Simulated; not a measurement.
# CoC3H9, PBE: a self-consistent calculation at fixed positions

Program: an electronic-structure code (development build), plane waves with its own PAW datasets. The system is an isolated atom, molecule or cluster in a periodic box.

## Input

Lengths are in Å, energies in eV and positions fractional. Keys for the starting density, mixing and convergence are left out.

```yaml
crystal:
  lattice:
    - [16.227043, 0.0, 0.0]
    - [0.0, 16.227043, 0.0]
    - [0.0, 0.0, 16.227043]
  atoms:
    - { symbol: Co, position: [0.5, 0.5, 0.5], spin: 3 }
    - { symbol: C, position: [0.627647109, 0.5, 0.5] }
    - { symbol: H, position: [0.649813809, 0.5, 0.563408916] }
    - { symbol: H, position: [0.649813809, 0.445086268, 0.468295542] }
    - { symbol: H, position: [0.649813809, 0.554913732, 0.468295542] }
    - { symbol: C, position: [0.436176446, 0.610545639, 0.5] }
    - { symbol: H, position: [0.425093096, 0.629742564, 0.563408916] }
    - { symbol: H, position: [0.472649783, 0.65719943, 0.468295542] }
    - { symbol: H, position: [0.377536409, 0.602285698, 0.468295542] }
    - { symbol: C, position: [0.436176446, 0.389454361, 0.5] }
    - { symbol: H, position: [0.425093096, 0.370257436, 0.563408916] }
    - { symbol: H, position: [0.377536409, 0.397714302, 0.468295542] }
    - { symbol: H, position: [0.472649783, 0.34280057, 0.468295542] }
kpoints:
  mp_grid: { grid: [1, 1, 1], shift: [0.0, 0.0, 0.0] }
magnetization:
  spin_polarized: true
scf:
  occupations: { method: fermi_dirac }
hamiltonian:
  pseudopotentials: { kind: paw }
  xc: pbe
basis:
  ecutwfc: 420
```

## Result

- Free energy: -6019.4569 eV per cell, -463.0351 eV per atom (its zero depends on the PAW datasets)
- Energy extrapolated to zero smearing: -6019.3751 eV per cell
- Valence electrons: 38
- k-points at the start of the run: 1
- Spin: collinear
- Total spin moment of the cell: about 2.1 μB

Electrons near each atom are the smooth valence density's integral over a sphere (radii in Å: Co 1.39, C 1.06, H 0.66). The spheres may overlap, only waves up to 11 Å⁻¹ are summed, and the values aren't ionic charges. The spin moments are the program's own, from other spheres that don't overlap.

| Atom | Electrons | Spin moment, μB |
|---|---|---|
| Co 1 | 16.38 | 1.73 |
| C 2 | 4.35 | 0.00 |
| H 3 | 0.87 | 0.00 |
| H 4 | 0.86 | 0.00 |
| H 5 | 0.86 | 0.00 |
| C 6 | 4.35 | 0.00 |
| H 7 | 0.87 | 0.00 |
| H 8 | 0.86 | 0.00 |
| H 9 | 0.86 | 0.00 |
| C 10 | 4.35 | 0.00 |
| H 11 | 0.87 | 0.00 |
| H 12 | 0.86 | 0.00 |
| H 13 | 0.86 | 0.00 |

Long-wave Fourier components of the smooth valence density, as its integral over the cell times exp(-iG·r), in electrons:

| h k l | d, Å | Re | Im |
|---|---|---|---|
| 0 0 1 | 16.227 | -37.1 | -0.01 |
| 0 1 0 | 16.227 | -33.6 | 0.00 |
| 1 0 0 | 16.227 | -33.6 | -0.46 |
| 0 1 1 | 11.474 | 32.8 | -0.02 |
| 0 1 -1 | 11.474 | 32.8 | 0.02 |
| 1 0 1 | 11.474 | 32.9 | 0.43 |
| 1 0 -1 | 11.474 | 32.8 | 0.46 |
| 1 1 0 | 11.474 | 29.7 | -0.87 |
| 1 -1 0 | 11.474 | 29.7 | -0.87 |
| 1 1 1 | 9.369 | -29.1 | 0.87 |
| 1 1 -1 | 9.369 | -29.1 | 0.80 |
| 1 -1 1 | 9.369 | -29.1 | 0.87 |
| 1 -1 -1 | 9.369 | -29.1 | 0.80 |
| 0 0 2 | 8.114 | 34.6 | 0.14 |

This state isn't known to be the ground state.
